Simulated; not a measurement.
# GdMn, a composed functional: a self-consistent calculation at fixed positions

Program: an electronic-structure code (development build), plane waves with its own PAW datasets. The system is an isolated atom, molecule or cluster in a periodic box.

## Input

Lengths are in Å, energies in eV and positions fractional. Keys for the starting density, mixing and convergence are left out.

```yaml
crystal:
  lattice:
    - [10.551335, 0.0, 0.0]
    - [0.0, 13.408679, 0.0]
    - [0.0, 0.0, 11.460212]
  atoms:
    - { symbol: Gd, position: [0.37834, 0.629439, 0.830523] }
    - { symbol: Mn, position: [0.434119, 0.426196, 0.932797] }
kpoints:
  mp_grid: { grid: [1, 1, 1], shift: [0.0, 0.0, 0.0] }
magnetization:
  spin_polarized: false
scf:
  occupations: { method: fermi_dirac, width: 0.0456 }
hamiltonian:
  pseudopotentials: { kind: paw }
  xc: { exchange: r2scan, correlation: pbe }
basis:
  ecutwfc: 500
```

## Result

- Free energy: -13230.8096 eV per cell, -6615.4048 eV per atom (its zero depends on the PAW datasets)
- Energy extrapolated to zero smearing: -13230.7779 eV per cell
- Valence electrons: 33
- k-points at the start of the run: 1
- Spin: not polarised

Electrons near each atom are the smooth valence density's integral over a sphere (radii in Å: Gd 1.40, Mn 1.40). The spheres may overlap, only waves up to 11 Å⁻¹ are summed, and the values aren't ionic charges.

| Atom | Electrons |
|---|---|
| Gd 1 | 15.78 |
| Mn 2 | 13.85 |

Long-wave Fourier components of the smooth valence density, as its integral over the cell times exp(-iG·r), in electrons:

| h k l | d, Å | Re | Im |
|---|---|---|---|
| 0 1 0 | 13.409 | -25.0 | 5.89 |
| 0 0 1 | 11.460 | 21.6 | 20.9 |
| 1 0 0 | 10.551 | -25.5 | -17.5 |
| 0 1 1 | 8.712 | -25.0 | -15.2 |
| 0 1 -1 | 8.712 | -9.41 | 15.0 |
| 1 1 0 | 8.292 | 25.4 | 10.1 |
| 1 -1 0 | 8.292 | 14.1 | 15.6 |
| 1 0 1 | 7.762 | -5.34 | -26.0 |
| 1 0 -1 | 7.762 | -29.5 | 4.89 |
| 1 1 1 | 6.718 | 11.9 | 26.6 |
| 1 1 -1 | 6.718 | 19.3 | -7.93 |
| 1 -1 1 | 6.718 | -0.73 | 12.6 |
| 1 -1 -1 | 6.718 | 25.9 | 1.40 |
| 0 2 0 | 6.704 | 7.60 | -4.44 |

This state isn't known to be the ground state.
